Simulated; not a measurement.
# Li2PbSiS4, Hartree-Fock: a self-consistent calculation at fixed positions

Program: an electronic-structure code (development build), plane waves with its own PAW datasets. The cell is strained, with displaced atoms. It was generated, and needn't be a real material.

## Input

Lengths are in Å, energies in eV and positions fractional. Keys for the starting density, mixing and convergence are left out.

```yaml
crystal:
  lattice:
    - [-3.180915, 3.142983, 3.77547]
    - [3.194456, -3.170268, 3.809585]
    - [3.178889, 3.168243, -3.79827]
  atoms:
    - { symbol: Li, position: [0.770104, 0.247301, 0.526609] }
    - { symbol: Li, position: [0.233048, 0.736754, 0.458565] }
    - { symbol: Pb, position: [0.513796, 0.495434, 0.986349] }
    - { symbol: Si, position: [0.988074, 0.987292, 0.003379] }
    - { symbol: S, position: [0.390056, 0.370609, 0.401498] }
    - { symbol: S, position: [0.636145, 0.042867, 0.033666] }
    - { symbol: S, position: [0.965831, 0.947057, 0.596141] }
    - { symbol: S, position: [0.010524, 0.668835, 0.014534] }
kpoints:
  mp_grid: { grid: [2, 2, 2], shift: [0, 0, 0] }
magnetization:
  spin_polarized: false
scf:
  occupations: { method: cold, width: 0.1414 }
hamiltonian:
  pseudopotentials: { kind: paw }
  xc: hf
basis:
  ecutwfc: 420
```

## Result

The hybrid ran on the mesh above. Its free energy and density were then corrected to a 4×4×4 mesh, by adding the change that a PBE run showed between the two meshes.

- Free energy: -16360.6827 eV per cell, -2045.0853 eV per atom (its zero depends on the PAW datasets)
- Valence electrons: 48
- k-points at the start of the run: 8
- Spin: not polarised

Electrons near each atom are the smooth valence density's integral over a sphere (radii in Å: Li 1.40, Pb 1.40, Si 1.40, S 1.32). The spheres may overlap, only waves up to 11 Å⁻¹ are summed, and the values aren't ionic charges.

| Atom | Electrons |
|---|---|
| Li 1 | 3.06 |
| Li 2 | 3.04 |
| Pb 3 | 11.75 |
| Si 4 | 3.96 |
| S 5 | 5.47 |
| S 6 | 5.49 |
| S 7 | 5.49 |
| S 8 | 5.77 |

Long-wave Fourier components of the smooth valence density, as its integral over the cell times exp(-iG·r), in electrons:

| h k l | d, Å | Re | Im |
|---|---|---|---|
| 0 1 0 | 4.888 | -5.09 | 0.79 |
| 1 0 -1 | 4.871 | -5.40 | 1.80 |
| 0 1 -1 | 4.869 | -5.33 | 1.51 |
| 1 0 0 | 4.834 | -5.23 | 2.22 |
| 1 -1 0 | 4.486 | 10.2 | -3.10 |
| 0 0 1 | 4.483 | 9.04 | -0.75 |
| 1 1 -1 | 3.792 | -1.67 | -1.08 |
| 1 -1 -1 | 3.187 | 3.62 | -2.92 |
| 1 -1 1 | 3.156 | 3.90 | 0.03 |
| 0 2 -1 | 2.907 | 10.8 | -7.60 |
| 1 1 -2 | 2.899 | 9.90 | 5.42 |
| 1 1 0 | 2.892 | 11.9 | 8.42 |
| 2 0 -1 | 2.885 | 11.1 | -8.51 |
| 1 -2 0 | 2.670 | -8.58 | 4.38 |

This state isn't known to be the ground state.
